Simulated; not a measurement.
# Pd4La4, a composed functional: a self-consistent calculation at fixed positions

Program: an electronic-structure code (development build), plane waves with its own PAW datasets. The cell is a known structure type with other elements put in, at an estimated volume. It was generated, and needn't be a real material.

## Input

Lengths are in Å, energies in eV and positions fractional. Keys for the starting density, mixing and convergence are left out.

```yaml
crystal:
  lattice:
    - [6.41121514, 0.0, 0.0]
    - [0.0, 4.14447719, 0.0]
    - [0.0, 0.0, 6.82039425]
  atoms:
    - { symbol: Pd, position: [0.9995, 0.25, 0.1908] }
    - { symbol: Pd, position: [0.5005, 0.75, 0.6908] }
    - { symbol: Pd, position: [0.4995, 0.25, 0.3092] }
    - { symbol: Pd, position: [0.0005, 0.75, 0.8092] }
    - { symbol: La, position: [0.185, 0.25, 0.59] }
    - { symbol: La, position: [0.315, 0.75, 0.09] }
    - { symbol: La, position: [0.685, 0.25, 0.91] }
    - { symbol: La, position: [0.815, 0.75, 0.41] }
kpoints:
  mp_grid: { grid: [3, 4, 3], shift: [0.0, 0.5, 0.5] }
magnetization:
  spin_polarized: false
scf:
  occupations: { method: fermi_dirac }
  lower_state_search: "off"
hamiltonian:
  pseudopotentials: { kind: paw }
  xc: { exchange: { pbe: 0.43, rpbe: 0.57 }, correlation: lda }
basis:
  ecutwfc: 420
```

## Result

- Free energy: -53400.9527 eV per cell, -6675.1191 eV per atom (its zero depends on the PAW datasets)
- Energy extrapolated to zero smearing: -53400.8456 eV per cell
- Valence electrons: 116
- k-points at the start of the run: 8
- Spin: not polarised

Electrons near each atom are the smooth valence density's integral over a sphere (radii in Å: Pd 1.40, La 1.40). The spheres may overlap, only waves up to 11 Å⁻¹ are summed, and the values aren't ionic charges.

| Atom | Electrons |
|---|---|
| Pd 1 | 17.54 |
| Pd 2 | 17.54 |
| Pd 3 | 17.54 |
| Pd 4 | 17.54 |
| La 5 | 8.48 |
| La 6 | 8.48 |
| La 7 | 8.48 |
| La 8 | 8.48 |

Long-wave Fourier components of the smooth valence density, as the integral over the cell of the density times exp(-iG·r), in electrons:

| h k l | d, Å | Re | Im |
|---|---|---|---|
| 1 0 1 | 4.671 | 12.4 | 0.00 |
| 1 0 -1 | 4.671 | 12.4 | 0.00 |
| 0 1 1 | 3.542 | -38.0 | 0.00 |
| 0 1 -1 | 3.542 | 38.0 | 0.00 |
| 0 0 2 | 3.410 | -29.6 | 0.00 |
| 2 0 0 | 3.206 | 37.0 | 0.00 |
| 1 1 1 | 3.100 | 13.4 | 0.00 |
| 1 1 -1 | 3.100 | 13.4 | 0.00 |
| 1 -1 1 | 3.100 | -13.4 | 0.00 |
| 1 -1 -1 | 3.100 | -13.4 | 0.00 |
| 1 0 2 | 3.011 | -13.5 | 0.00 |
| 1 0 -2 | 3.011 | 13.5 | 0.00 |
| 2 0 1 | 2.901 | 6.31 | 0.00 |
| 2 0 -1 | 2.901 | -6.31 | 0.00 |

This state isn't known to be the ground state.
